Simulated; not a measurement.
# Y2Si3B, r2SCAN: a self-consistent calculation at fixed positions

Program: an electronic-structure code (development build), plane waves with its own PAW datasets. The cell is a crystal's, with a point defect. It was generated, and needn't be a real material.

## Input

Lengths are in Å, energies in eV and positions fractional. Keys for the starting density, mixing and convergence are left out.

```yaml
crystal:
  lattice:
    - [5.642963, 3.311889, -0.125584]
    - [-1.881538, 3.312842, -0.025946]
    - [-0.053851, -0.063476, 3.992084]
  atoms:
    - { symbol: "Y", position: [0.967748, 0.039837, 0.993242] }
    - { symbol: "Y", position: [0.509736, 0.509571, 0.933821] }
    - { symbol: Si, position: [0.175268, 0.440094, 0.53526] }
    - { symbol: Si, position: [0.635213, 0.960461, 0.514426] }
    - { symbol: B, position: [0.295868, 0.976125, 0.468209] }
    - { symbol: Si, position: [0.852261, 0.512088, 0.51101] }
kpoints:
  mp_grid: { grid: [3, 5, 5], shift: [0.0, 0.0, 0.0] }
magnetization:
  spin_polarized: false
scf:
  occupations: { method: fermi_dirac }
  lower_state_search: "off"
hamiltonian:
  pseudopotentials: { kind: paw }
  xc: r2scan
basis:
  ecutwfc: 500
```

## Result

- Free energy: -9794.7657 eV per cell, -1632.4610 eV per atom (its zero depends on the PAW datasets)
- Energy extrapolated to zero smearing: -9794.7221 eV per cell
- Valence electrons: 37
- k-points at the start of the run: 38
- Spin: not polarised

Electrons near each atom are the smooth valence density's integral over a sphere (radii in Å: Y 1.40, Si 1.40, B 1.15). The spheres may overlap, only waves up to 11 Å⁻¹ are summed, and the values aren't ionic charges.

| Atom | Electrons |
|---|---|
| Y 1 | 9.09 |
| Y 2 | 9.10 |
| Si 3 | 3.96 |
| Si 4 | 3.82 |
| B 5 | 2.77 |
| Si 6 | 4.01 |

Long-wave Fourier components of the smooth valence density, as its integral over the cell times exp(-iG·r), in electrons:

| h k l | d, Å | Re | Im |
|---|---|---|---|
| 1 0 0 | 6.539 | 0.33 | 2.01 |
| 0 0 1 | 3.990 | 5.58 | 3.55 |
| 0 1 0 | 3.809 | -0.05 | -1.06 |
| 1 0 -1 | 3.466 | 0.68 | 4.17 |
| 1 0 1 | 3.349 | -0.18 | 0.10 |
| 1 1 0 | 3.311 | 8.19 | -2.01 |
| 1 -1 0 | 3.272 | 8.83 | 2.55 |
| 2 0 0 | 3.269 | 8.29 | 1.26 |
| 0 1 -1 | 2.774 | -0.11 | 1.10 |
| 0 1 1 | 2.737 | -0.10 | -3.21 |
| 1 1 -1 | 2.588 | 10.0 | -1.65 |
| 2 0 -1 | 2.578 | 8.94 | -0.79 |
| 1 -1 -1 | 2.540 | 9.10 | 0.27 |
| 1 -1 1 | 2.520 | 8.05 | 3.97 |

This state isn't known to be the ground state.
